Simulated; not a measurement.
# O6Tm2, PBE: a self-consistent calculation at fixed positions

Program: an electronic-structure code (development build), plane waves with its own PAW datasets. The system is an isolated atom, molecule or cluster in a periodic box.

## Input

Lengths are in Å, energies in eV and positions fractional. Keys for the starting density, mixing and convergence are left out.

```yaml
crystal:
  lattice:
    - [14.767547, 0.0, 0.0]
    - [0.0, 13.820199, 0.0]
    - [0.0, 0.0, 14.381081]
  atoms:
    - { symbol: O, position: [0.559612813, 0.497172872, 0.495497666] }
    - { symbol: Tm, position: [0.497977223, 0.61105341, 0.593393581] }
    - { symbol: O, position: [0.653256487, 0.627184481, 0.58962551] }
    - { symbol: Tm, position: [0.504584138, 0.516053598, 0.356061647] }
    - { symbol: O, position: [0.445432712, 0.629487879, 0.450046165] }
    - { symbol: O, position: [0.463615733, 0.457584853, 0.643938353] }
    - { symbol: O, position: [0.468268656, 0.370512121, 0.40547199] }
    - { symbol: O, position: [0.346743513, 0.59008196, 0.595135261] }
kpoints:
  mp_grid: { grid: [1, 1, 1], shift: [0.0, 0.0, 0.0] }
magnetization:
  spin_polarized: false
scf:
  occupations: { method: fermi_dirac }
  lower_state_search: "off"
hamiltonian:
  pseudopotentials: { kind: paw }
  xc: pbe
basis:
  ecutwfc: 420
```

## Result

- Free energy: -29212.1706 eV per cell, -3651.5213 eV per atom (its zero depends on the PAW datasets)
- Energy extrapolated to zero smearing: -29211.6077 eV per cell
- Valence electrons: 82
- k-points at the start of the run: 1
- Spin: not polarised

Electrons near each atom are the smooth valence density's integral over a sphere (radii in Å: O 0.95, Tm 1.40). The spheres may overlap, only waves up to 11 Å⁻¹ are summed, and the values aren't ionic charges.

| Atom | Electrons |
|---|---|
| O 1 | 5.36 |
| Tm 2 | 20.88 |
| O 3 | 5.26 |
| Tm 4 | 20.91 |
| O 5 | 5.44 |
| O 6 | 5.21 |
| O 7 | 5.29 |
| O 8 | 5.23 |

Long-wave Fourier components of the smooth valence density, as its integral over the cell times exp(-iG·r), in electrons:

| h k l | d, Å | Re | Im |
|---|---|---|---|
| 1 0 0 | 14.768 | -74.2 | -2.11 |
| 0 0 1 | 14.381 | -63.1 | 1.07 |
| 0 1 0 | 13.820 | -68.3 | 22.1 |
| 1 0 1 | 10.303 | 57.2 | 3.11 |
| 1 0 -1 | 10.303 | 56.1 | -0.48 |
| 1 1 0 | 10.091 | 61.7 | -16.6 |
| 1 -1 0 | 10.091 | 62.8 | 20.0 |
| 0 1 1 | 9.965 | 41.9 | -17.0 |
| 0 1 -1 | 9.965 | 61.6 | -20.1 |
| 1 1 1 | 8.260 | -39.8 | 10.2 |
| 1 1 -1 | 8.260 | -53.3 | 18.8 |
| 1 -1 1 | 8.260 | -56.2 | -19.5 |
| 1 -1 -1 | 8.260 | -37.8 | -13.2 |
| 2 0 0 | 7.384 | 56.7 | 4.01 |

This state isn't known to be the ground state.
